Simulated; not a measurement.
# Sr2ZnN2, PBE: a self-consistent calculation at fixed positions

Program: an electronic-structure code (development build), plane waves with its own PAW datasets. The cell is strained, with displaced atoms. It was generated, and needn't be a real material.

## Input

Lengths are in Å, energies in eV and positions fractional. Keys for the starting density, mixing and convergence are left out.

```yaml
crystal:
  lattice:
    - [-0.094819, 3.798436, -0.041777]
    - [3.847526, -0.094819, -0.078183]
    - [2.007459, 1.921865, -6.662702]
  atoms:
    - { symbol: Sr, position: [0.325564, 0.340843, 0.308594] }
    - { symbol: Sr, position: [0.643184, 0.645875, 0.699411] }
    - { symbol: Zn, position: [0.995866, 0.00182, 0.99402] }
    - { symbol: "N", position: [0.123513, 0.121222, 0.713728] }
    - { symbol: "N", position: [0.839045, 0.834589, 0.296667] }
kpoints:
  mp_grid: { grid: [5, 5, 3], shift: [0.5, 0.5, 0.0] }
magnetization:
  spin_polarized: false
scf:
  occupations: { method: fermi_dirac }
  lower_state_search: "off"
hamiltonian:
  pseudopotentials: { kind: paw }
  xc: pbe
basis:
  ecutwfc: 420
```

## Result

- Free energy: -11177.9688 eV per cell, -2235.5938 eV per atom (its zero depends on the PAW datasets)
- Energy extrapolated to zero smearing: -11177.9657 eV per cell
- Valence electrons: 42
- k-points at the start of the run: 38
- Spin: not polarised

Electrons near each atom are the smooth valence density's integral over a sphere (radii in Å: Sr 1.40, Zn 1.40, N 1.02). The spheres may overlap, only waves up to 11 Å⁻¹ are summed, and the values aren't ionic charges.

| Atom | Electrons |
|---|---|
| Sr 1 | 8.10 |
| Sr 2 | 8.11 |
| Zn 3 | 11.71 |
| N 4 | 4.74 |
| N 5 | 4.67 |

Long-wave Fourier components of the smooth valence density, as the integral over the cell of the density times exp(-iG·r), in electrons:

| h k l | d, Å | Re | Im |
|---|---|---|---|
| 0 0 1 | 6.597 | 2.89 | 0.61 |
| 0 1 1 | 3.730 | 7.52 | 0.65 |
| 1 0 1 | 3.669 | 7.10 | 0.49 |
| 0 1 0 | 3.648 | 7.70 | 0.32 |
| 1 0 0 | 3.624 | 8.14 | 0.23 |
| 0 0 2 | 3.299 | -6.11 | 1.52 |
| 0 1 2 | 2.954 | 10.7 | -0.01 |
| 1 0 2 | 2.906 | 10.4 | 0.92 |
| 1 0 -1 | 2.841 | 10.6 | 0.04 |
| 0 1 -1 | 2.836 | 10.5 | -0.87 |
| 1 -1 0 | 2.770 | 22.8 | 0.63 |
| 1 1 1 | 2.634 | 21.4 | 2.65 |
| 1 -1 -1 | 2.566 | 3.28 | -0.27 |
| 1 -1 1 | 2.542 | 3.73 | 0.60 |

This state isn't known to be the ground state.
